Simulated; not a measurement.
# V2Te2, HSE06: a self-consistent calculation at fixed positions

Program: an electronic-structure code (development build), plane waves with its own PAW datasets. The cell is a known structure type with other elements put in, at an estimated volume. It was generated, and needn't be a real material.

## Input

Lengths are in Å, energies in eV and positions fractional. Keys for the starting density, mixing and convergence are left out.

```yaml
crystal:
  lattice:
    - [3.83960561, 0.0, 0.0]
    - [-1.9198033, 3.32519808, 0.0]
    - [0.0, 0.0, 6.45632663]
  atoms:
    - { symbol: V, position: [0.3333, 0.6667, 0.25], spin: 2.0 }
    - { symbol: V, position: [0.6666, 0.3333, 0.75], spin: -2.0 }
    - { symbol: Te, position: [0.0, 0.0, 0.0], spin: 0.0 }
    - { symbol: Te, position: [0.0, 0.0, 0.5], spin: 0.0 }
kpoints:
  mp_grid: { grid: [5, 5, 3], shift: [0, 0, 0] }
magnetization:
  spin_polarized: true
scf:
  occupations: { method: gaussian, width: 0.0143 }
hamiltonian:
  pseudopotentials: { kind: paw }
  xc: hse06
basis:
  ecutwfc: 420
```

## Result

- Free energy: -19791.6219 eV per cell, -4947.9055 eV per atom (its zero depends on the PAW datasets)
- Energy extrapolated to zero smearing: -19791.6219 eV per cell
- Valence electrons: 58
- k-points at the start of the run: 26
- Spin: collinear
- Total spin moment of the cell: about 0.0 μB

Electrons near each atom are the smooth valence density's integral over a sphere (radii in Å: V 1.40, Te 1.40). The spheres may overlap, only waves up to 11 Å⁻¹ are summed, and the values aren't ionic charges. The spin moments are the program's own, from other spheres that don't overlap.

| Atom | Electrons | Spin moment, μB |
|---|---|---|
| V 1 | 12.09 | 2.57 |
| V 2 | 12.09 | -2.57 |
| Te 3 | 14.45 | 0.00 |
| Te 4 | 14.45 | 0.00 |

Long-wave Fourier components of the smooth valence density, as its integral over the cell times exp(-iG·r), in electrons:

| h k l | d, Å | Re | Im |
|---|---|---|---|
| 0 1 0 | 3.325 | 11.6 | 0.00 |
| 1 -1 0 | 3.325 | 11.6 | 0.00 |
| 1 0 0 | 3.325 | 11.6 | 0.00 |
| 0 0 2 | 3.228 | 2.39 | 0.00 |
| 0 1 1 | 2.956 | 14.3 | 0.00 |
| 0 1 -1 | 2.956 | -14.3 | 0.00 |
| 1 -1 1 | 2.956 | 14.3 | 0.00 |
| 1 -1 -1 | 2.956 | -14.3 | 0.00 |
| 1 0 1 | 2.956 | -14.3 | 0.00 |
| 1 0 -1 | 2.956 | 14.3 | 0.00 |
| 0 1 2 | 2.316 | 21.2 | 0.00 |
| 0 1 -2 | 2.316 | 21.2 | 0.00 |
| 1 -1 2 | 2.316 | 21.2 | 0.00 |
| 1 -1 -2 | 2.316 | 21.2 | 0.00 |

This state isn't known to be the ground state.
